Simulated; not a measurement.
# Cl, r2SCAN: a self-consistent calculation at fixed positions

Program: an electronic-structure code (development build), plane waves with its own PAW datasets. The system is an isolated atom, molecule or cluster in a periodic box.

## Input

Lengths are in Å, energies in eV and positions fractional. Keys for the starting density, mixing and convergence are left out.

```yaml
crystal:
  lattice:
    - [10.42733, 0.0, 0.0]
    - [0.0, 10.378242, 0.0]
    - [0.0, 0.0, 10.329759]
  atoms:
    - { symbol: Cl, position: [0.5, 0.5, 0.5], spin: 1.0 }
kpoints:
  mp_grid: { grid: [1, 1, 1], shift: [0.0, 0.0, 0.0] }
magnetization:
  spin_polarized: true
scf:
  occupations: { method: fermi_dirac, width: 0.0126 }
hamiltonian:
  pseudopotentials: { kind: paw }
  xc: r2scan
basis:
  ecutwfc: 500
```

## Result

- Free energy: -1082.2201 eV per cell, -1082.2201 eV per atom (its zero depends on the PAW datasets)
- Energy extrapolated to zero smearing: -1082.2201 eV per cell
- Valence electrons: 7
- k-points at the start of the run: 1 (the crystal's symmetry wasn't imposed)
- Spin: collinear
- Total spin moment of the cell: about 1.0 μB

Electrons near each atom are the smooth valence density's integral over a sphere (radii in Å: Cl 1.28). The spheres may overlap, only waves up to 11 Å⁻¹ are summed, and the values aren't ionic charges. The spin moments are the program's own, from other spheres that don't overlap.

| Atom | Electrons | Spin moment, μB |
|---|---|---|
| Cl 1 | 5.83 | 1.00 |

Long-wave Fourier components of the smooth valence density, as its integral over the cell times exp(-iG·r), in electrons:

| h k l | d, Å | Re | Im |
|---|---|---|---|
| 1 0 0 | 10.427 | -6.57 | 0.00 |
| 0 1 0 | 10.378 | -6.59 | 0.00 |
| 0 0 1 | 10.330 | -6.56 | 0.00 |
| 1 1 0 | 7.356 | 6.14 | 0.00 |
| 1 -1 0 | 7.356 | 6.24 | 0.00 |
| 1 0 1 | 7.338 | 6.13 | 0.00 |
| 1 0 -1 | 7.338 | 6.20 | 0.00 |
| 0 1 1 | 7.321 | 6.23 | 0.00 |
| 0 1 -1 | 7.321 | 6.13 | 0.00 |
| 1 1 1 | 5.992 | -5.78 | 0.00 |
| 1 1 -1 | 5.992 | -5.74 | 0.00 |
| 1 -1 1 | 5.992 | -5.77 | 0.00 |
| 1 -1 -1 | 5.992 | -5.93 | 0.00 |
| 2 0 0 | 5.214 | 5.45 | 0.00 |

This state isn't known to be the ground state.
